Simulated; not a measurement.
# Ce2Cr2O8, a composed functional: a self-consistent calculation at fixed positions

Program: an electronic-structure code (development build), plane waves with its own PAW datasets. The cell is a known structure type with other elements put in, at an estimated volume. It was generated, and needn't be a real material.

## Input

Lengths are in Å, energies in eV and positions fractional. Keys for the starting density, mixing and convergence are left out.

```yaml
crystal:
  lattice:
    - [-3.56505049, 3.56505049, 3.21800996]
    - [3.56505049, -3.56505049, 3.21800996]
    - [3.56505049, 3.56505049, -3.21800996]
  atoms:
    - { symbol: Ce, position: [0.0, 0.0, 0.0] }
    - { symbol: Ce, position: [0.75, 0.25, 0.5] }
    - { symbol: Cr, position: [0.5, 0.5, 0.0] }
    - { symbol: Cr, position: [0.25, 0.75, 0.5] }
    - { symbol: O, position: [0.517, 0.32, 0.197] }
    - { symbol: O, position: [0.07, 0.373, 0.303] }
    - { symbol: O, position: [0.123, 0.32, 0.803] }
    - { symbol: O, position: [0.07, 0.767, 0.697] }
    - { symbol: O, position: [0.233, 0.93, 0.303] }
    - { symbol: O, position: [0.68, 0.483, 0.803] }
    - { symbol: O, position: [0.627, 0.93, 0.697] }
    - { symbol: O, position: [0.68, 0.877, 0.197] }
kpoints:
  mp_grid: { grid: [4, 4, 4], shift: [0.0, 0.0, 0.0] }
magnetization:
  spin_polarized: false
scf:
  occupations: { method: fermi_dirac }
  lower_state_search: "off"
hamiltonian:
  pseudopotentials: { kind: paw }
  xc: { exchange: { slater: 0.56, rpbe: 0.44 }, correlation: pbe }
basis:
  ecutwfc: 420
```

## Result

- Free energy: -24021.4334 eV per cell, -2001.7861 eV per atom (its zero depends on the PAW datasets)
- Energy extrapolated to zero smearing: -24021.1941 eV per cell
- Valence electrons: 100
- k-points at the start of the run: 13
- Spin: not polarised

Electrons near each atom are the smooth valence density's integral over a sphere (radii in Å: Ce 1.40, Cr 1.40, O 0.95). The spheres may overlap, only waves up to 11 Å⁻¹ are summed, and the values aren't ionic charges.

| Atom | Electrons |
|---|---|
| Ce 1 | 9.55 |
| Ce 2 | 9.55 |
| Cr 3 | 14.68 |
| Cr 4 | 14.68 |
| O 5 | 5.64 |
| O 6 | 5.64 |
| O 7 | 5.64 |
| O 8 | 5.64 |
| O 9 | 5.64 |
| O 10 | 5.64 |
| O 11 | 5.64 |
| O 12 | 5.64 |

Long-wave Fourier components of the smooth valence density, as its integral over the cell times exp(-iG·r), in electrons:

| h k l | d, Å | Re | Im |
|---|---|---|---|
| 0 1 0 | 4.777 | -3.15 | 3.15 |
| 0 1 -1 | 4.777 | -3.15 | -3.15 |
| 1 0 0 | 4.777 | -3.15 | -3.15 |
| 1 0 -1 | 4.777 | -3.15 | 3.15 |
| 1 -1 1 | 3.565 | 36.1 | 0.00 |
| 1 -1 -1 | 3.565 | 36.1 | 0.00 |
| 0 1 1 | 2.857 | -11.7 | -11.7 |
| 0 1 -2 | 2.857 | -11.7 | 11.7 |
| 1 0 1 | 2.857 | -11.7 | 11.7 |
| 1 0 -2 | 2.857 | -11.7 | -11.7 |
| 1 -2 0 | 2.857 | -11.7 | 11.7 |
| 1 -2 1 | 2.857 | -11.7 | -11.7 |
| 2 -1 0 | 2.857 | -11.7 | 11.7 |
| 2 -1 -1 | 2.857 | -11.7 | -11.7 |

This state isn't known to be the ground state.
